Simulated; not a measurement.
# Ag2N8Pd, r2SCAN: a self-consistent calculation at fixed positions

Program: an electronic-structure code (development build), plane waves with its own PAW datasets. The cell is a crystal's, with a point defect. It was generated, and needn't be a real material.

## Input

Lengths are in Å, energies in eV and positions fractional. Keys for the starting density, mixing and convergence are left out.

```yaml
crystal:
  lattice:
    - [0.074719, 5.339259, -0.010018]
    - [5.532711, 0.074719, 0.110732]
    - [2.7003, 2.716345, -5.010411]
  atoms:
    - { symbol: Ag, position: [0.278704, 0.25763, 0.495036] }
    - { symbol: Ag, position: [0.739682, 0.760648, 0.493182] }
    - { symbol: "N", position: [0.549695, 0.036415, 0.240096] }
    - { symbol: "N", position: [0.056368, 0.234129, 0.243744] }
    - { symbol: "N", position: [0.213397, 0.751906, 0.216072] }
    - { symbol: "N", position: [0.717198, 0.553378, 0.223055] }
    - { symbol: "N", position: [0.984296, 0.788027, 0.761617] }
    - { symbol: "N", position: [0.465233, 0.916365, 0.772716] }
    - { symbol: "N", position: [0.310593, 0.468039, 0.74722] }
    - { symbol: "N", position: [0.784021, 0.298983, 0.768721] }
    - { symbol: Pd, position: [0.026882, 0.502434, 0.997469] }
kpoints:
  mp_grid: { grid: [4, 4, 4], shift: [0.0, 0.0, 0.0] }
magnetization:
  spin_polarized: false
scf:
  occupations: { method: fermi_dirac }
  lower_state_search: "off"
hamiltonian:
  pseudopotentials: { kind: paw }
  xc: r2scan
total_charge: -1
basis:
  ecutwfc: 500
```

## Result

- Free energy: -25228.1947 eV per cell, -2293.4722 eV per atom (its zero depends on the PAW datasets)
- Energy extrapolated to zero smearing: -25228.0558 eV per cell
- Valence electrons: 97
- k-points at the start of the run: 36
- Spin: not polarised

Electrons near each atom are the smooth valence density's integral over a sphere (radii in Å: Ag 1.40, N 1.02, Pd 1.40). The spheres may overlap, only waves up to 11 Å⁻¹ are summed, and the values aren't ionic charges.

| Atom | Electrons |
|---|---|
| Ag 1 | 17.90 |
| Ag 2 | 18.00 |
| N 3 | 4.24 |
| N 4 | 4.78 |
| N 5 | 4.20 |
| N 6 | 4.72 |
| N 7 | 4.68 |
| N 8 | 4.26 |
| N 9 | 4.80 |
| N 10 | 4.20 |
| Pd 11 | 19.56 |

Long-wave Fourier components of the smooth valence density, as its integral over the cell times exp(-iG·r), in electrons:

| h k l | d, Å | Re | Im |
|---|---|---|---|
| 0 0 1 | 5.058 | -13.8 | -0.87 |
| 0 1 0 | 4.936 | -14.7 | 2.00 |
| 0 1 1 | 4.770 | -15.6 | -0.36 |
| 1 0 1 | 4.730 | 18.5 | -2.56 |
| 1 0 0 | 4.712 | 9.97 | -2.67 |
| 1 1 1 | 3.894 | 8.02 | 1.96 |
| 1 -1 0 | 3.788 | 7.71 | 2.01 |
| 1 1 0 | 3.124 | -36.3 | 3.66 |
| 1 -1 1 | 3.078 | -38.8 | -0.21 |
| 1 1 2 | 3.048 | -37.1 | 3.24 |
| 1 -1 -1 | 2.988 | -36.7 | 2.38 |
| 0 1 -1 | 2.932 | -10.7 | 2.21 |
| 1 0 2 | 2.857 | 7.07 | -1.43 |
| 1 0 -1 | 2.845 | 13.2 | -1.56 |

This state isn't known to be the ground state.
